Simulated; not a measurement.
# Sm2Cs2Cd2Se6, LDA: a self-consistent calculation at fixed positions

Program: an electronic-structure code (development build), plane waves with its own PAW datasets. The cell is strained, with displaced atoms. It was generated, and needn't be a real material.

## Input

Lengths are in Å, energies in eV and positions fractional. Keys for the starting density, mixing and convergence are left out.

```yaml
crystal:
  lattice:
    - [4.11529, -0.006957, -0.014816]
    - [2.070411, -7.568257, 0.006233]
    - [0.038598, 0.019366, -11.188922]
  atoms:
    - { symbol: Sm, position: [0.937629, 0.996721, 0.003635] }
    - { symbol: Sm, position: [0.992798, 0.018514, 0.510596] }
    - { symbol: Cs, position: [0.710319, 0.543787, 0.739345] }
    - { symbol: Cs, position: [0.197855, 0.475189, 0.236308] }
    - { symbol: Cd, position: [0.374491, 0.077676, 0.779071] }
    - { symbol: Cd, position: [0.534107, 0.926585, 0.225694] }
    - { symbol: Se, position: [0.381174, 0.241349, 0.950904] }
    - { symbol: Se, position: [0.594859, 0.815044, 0.434199] }
    - { symbol: Se, position: [0.657389, 0.742394, 0.074598] }
    - { symbol: Se, position: [0.415887, 0.235421, 0.556817] }
    - { symbol: Se, position: [0.108583, 0.852067, 0.768596] }
    - { symbol: Se, position: [0.935477, 0.098106, 0.258754] }
kpoints:
  mp_grid: { grid: [5, 3, 2], shift: [0.5, 0.5, 0.0] }
magnetization:
  spin_polarized: false
scf:
  occupations: { method: fermi_dirac }
  lower_state_search: "off"
hamiltonian:
  pseudopotentials: { kind: paw }
  xc: lda
basis:
  ecutwfc: 420
```

## Result

- Free energy: -75646.2149 eV per cell, -6303.8512 eV per atom (its zero depends on the PAW datasets)
- Energy extrapolated to zero smearing: -75645.3978 eV per cell
- Valence electrons: 186
- k-points at the start of the run: 16
- Spin: not polarised

Electrons near each atom are the smooth valence density's integral over a sphere (radii in Å: Sm 1.40, Cs 1.40, Cd 1.40, Se 1.40). The spheres may overlap, only waves up to 11 Å⁻¹ are summed, and the values aren't ionic charges.

| Atom | Electrons |
|---|---|
| Sm 1 | 13.85 |
| Sm 2 | 13.89 |
| Cs 3 | 6.70 |
| Cs 4 | 6.70 |
| Cd 5 | 19.08 |
| Cd 6 | 19.35 |
| Se 7 | 15.24 |
| Se 8 | 15.19 |
| Se 9 | 15.37 |
| Se 10 | 15.13 |
| Se 11 | 15.25 |
| Se 12 | 15.26 |

Long-wave Fourier components of the smooth valence density, as its integral over the cell times exp(-iG·r), in electrons:

| h k l | d, Å | Re | Im |
|---|---|---|---|
| 0 0 1 | 11.189 | 7.46 | -2.64 |
| 0 1 0 | 7.565 | 75.5 | 1.27 |
| 0 1 -1 | 6.277 | -15.6 | 7.69 |
| 0 1 1 | 6.256 | 14.1 | -0.47 |
| 0 0 2 | 5.594 | -7.18 | -0.48 |
| 0 1 -2 | 4.506 | -11.9 | -16.3 |
| 0 1 2 | 4.490 | -4.10 | -1.57 |
| 1 1 0 | 3.974 | -24.4 | -0.05 |
| 1 0 0 | 3.967 | -21.4 | -3.23 |
| 0 2 0 | 3.782 | 1.41 | 1.07 |
| 1 1 1 | 3.752 | -14.9 | 9.01 |
| 1 0 1 | 3.748 | 30.9 | 1.98 |
| 1 1 -1 | 3.738 | 2.49 | -2.98 |
| 1 0 -1 | 3.730 | -30.0 | -0.07 |

This state isn't known to be the ground state.
